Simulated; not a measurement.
# O2Ni, PBEsol with spin-orbit coupling: a self-consistent calculation at fixed positions

Program: an electronic-structure code (development build), plane waves with its own PAW datasets. The cell is a crystal's, with a point defect. It was generated, and needn't be a real material.

## Input

Lengths are in Å, energies in eV and positions fractional. Keys for the starting density, mixing and convergence are left out.

```yaml
crystal:
  lattice:
    - [-0.034066, 2.924383, -0.018963]
    - [2.730498, -1.493934, 0.057268]
    - [-0.797058, -1.419049, -5.127416]
  atoms:
    - { symbol: O, position: [0.47898, 0.649076, 0.182164] }
    - { symbol: O, position: [0.483744, 0.250893, 0.776688] }
    - { symbol: Ni, position: [0.058927, 0.000122, 0.994659], spin: 2, spin_axis: [-0.14816, -0.26379, -0.95313] }
kpoints:
  mp_grid: { grid: [7, 7, 4], shift: [0.0, 0.0, 0.0] }
magnetization:
  noncollinear: true
  spin_orbit: true
scf:
  occupations: { method: fermi_dirac }
hamiltonian:
  pseudopotentials: { kind: paw_fr }
  xc: pbesol
basis:
  ecutwfc: 420
```

## Result

- Free energy: -6922.6703 eV per cell, -2307.5568 eV per atom (its zero depends on the PAW datasets)
- Energy extrapolated to zero smearing: -6922.6553 eV per cell
- Valence electrons: 30
- k-points at the start of the run: 196
- Spin: spinor wavefunctions, with every site's spin moment under 0.01 μB

Electrons near each atom are the smooth valence density's integral over a sphere (radii in Å: O 0.95, Ni 1.38). The spheres may overlap, only waves up to 11 Å⁻¹ are summed, and the values aren't ionic charges.

| Atom | Electrons |
|---|---|
| O 1 | 5.45 |
| O 2 | 5.40 |
| Ni 3 | 18.06 |

Long-wave Fourier components of the smooth valence density, as its integral over the cell times exp(-iG·r), in electrons:

| h k l | d, Å | Re | Im |
|---|---|---|---|
| 0 0 1 | 5.122 | 19.0 | 0.94 |
| 0 1 0 | 2.672 | 10.2 | -0.76 |
| 1 -1 0 | 2.568 | 13.8 | -4.89 |
| 0 0 2 | 2.561 | 6.20 | -0.79 |
| 0 1 -1 | 2.558 | 4.77 | -1.87 |
| 1 0 -1 | 2.510 | 9.09 | -4.76 |
| 1 -1 -1 | 2.454 | 5.29 | -2.76 |
| 1 0 0 | 2.427 | 3.85 | -5.20 |
| 0 1 1 | 2.216 | 16.1 | 2.69 |
| 1 -1 1 | 2.164 | 16.9 | -4.10 |
| 1 0 -2 | 2.113 | 15.0 | -5.32 |
| 0 1 -2 | 2.034 | 8.93 | -0.83 |
| 1 -1 -2 | 1.974 | 5.31 | -2.40 |
| 1 0 1 | 1.973 | 7.99 | -3.84 |

This state isn't known to be the ground state.
